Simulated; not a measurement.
# Fe2Li2As2, PBEsol +U with spin-orbit coupling: a self-consistent calculation at fixed positions

Program: an electronic-structure code (development build), plane waves with its own PAW datasets. The cell is strained, with displaced atoms. It was generated, and needn't be a real material.

## Input

Lengths are in Å, energies in eV and positions fractional. Keys for the starting density, mixing and convergence are left out.

```yaml
crystal:
  lattice:
    - [3.75287, -0.007692, 0.028031]
    - [-0.007692, 3.813254, 0.019203]
    - [0.047132, 0.032289, 6.342845]
  atoms:
    - { symbol: Fe, position: [0.950629, 0.039271, 0.968874], spin: 4, spin_axis: [0.00743, 0.00509, 0.99996] }
    - { symbol: Fe, position: [0.439969, 0.474793, 0.987888], spin: -4, spin_axis: [0.00743, 0.00509, 0.99996] }
    - { symbol: Li, position: [0.446143, 0.99827, 0.754022] }
    - { symbol: Li, position: [0.013564, 0.485739, 0.212483] }
    - { symbol: As, position: [0.51931, 0.991351, 0.256933] }
    - { symbol: As, position: [0.972116, 0.519234, 0.752243] }
kpoints:
  mp_grid: { grid: [5, 5, 3], shift: [0.0, 0.5, 0.5] }
magnetization:
  noncollinear: true
  spin_orbit: true
scf:
  occupations: { method: methfessel_paxton, width: 0.0767 }
hamiltonian:
  pseudopotentials: { kind: paw_fr }
  xc: pbesol
  hubbard:
    projectors: all-electron-ortho-atomic
    sites: [{ species: Fe, l: d, u_eff: 6.5 }]
basis:
  ecutwfc: 420
```

## Result

- Free energy: -18923.8658 eV per cell, -3153.9776 eV per atom (its zero depends on the PAW datasets)
- Energy extrapolated to zero smearing: -18923.8659 eV per cell
- Valence electrons: 68
- k-points at the start of the run: 75
- Spin: spinor wavefunctions
- Total spin moment of the cell: about (0.0, -0.2, 0.0) μB

Electrons near each atom are the smooth valence density's integral over a sphere (radii in Å: Fe 1.40, Li 1.40, As 1.40). The spheres may overlap, only waves up to 11 Å⁻¹ are summed, and the values aren't ionic charges. The spin moments are the program's own, under a smooth weight round each atom that overlaps its neighbours', so an atom can show some of a neighbour's spin and they needn't add up to the total.

| Atom | Electrons | Spin moment (x, y, z), μB |
|---|---|---|
| Fe 1 | 16.02 | 0.26, 2.19, 1.29 |
| Fe 2 | 15.97 | -0.26, -2.29, -1.22 |
| Li 3 | 3.31 | 0.00, 0.01, 0.01 |
| Li 4 | 3.33 | -0.01, -0.06, -0.03 |
| As 5 | 14.10 | 0.00, -0.03, -0.02 |
| As 6 | 14.42 | 0.00, 0.01, 0.00 |

Eigenvalues of the Hubbard occupation matrices (spin and orbital together):

- Fe 1 3d: 0.06 0.07 0.10 0.85 0.91 0.94 0.96 0.96 0.97 0.98
- Fe 2 3d: 0.05 0.07 0.09 0.87 0.87 0.95 0.96 0.97 0.97 0.98

Long-wave Fourier components of the smooth valence density, as its integral over the cell times exp(-iG·r), in electrons:

| h k l | d, Å | Re | Im |
|---|---|---|---|
| 0 0 1 | 6.342 | 29.3 | 4.05 |
| 0 1 0 | 3.813 | -0.17 | -3.33 |
| 1 0 0 | 3.752 | 0.35 | 1.66 |
| 0 1 1 | 3.283 | -1.60 | -20.8 |
| 0 1 -1 | 3.253 | -1.23 | 11.1 |
| 1 0 1 | 3.251 | 0.68 | 17.7 |
| 1 0 -1 | 3.209 | 1.52 | -19.3 |
| 0 0 2 | 3.171 | -1.86 | 6.71 |
| 1 -1 0 | 2.680 | -1.84 | 6.59 |
| 1 1 0 | 2.669 | -2.02 | 5.61 |
| 1 1 1 | 2.476 | 19.4 | 8.37 |
| 1 -1 1 | 2.472 | 21.7 | 10.0 |
| 1 -1 -1 | 2.466 | 14.3 | 4.70 |
| 0 1 2 | 2.450 | 0.02 | -1.61 |

This state isn't known to be the ground state.
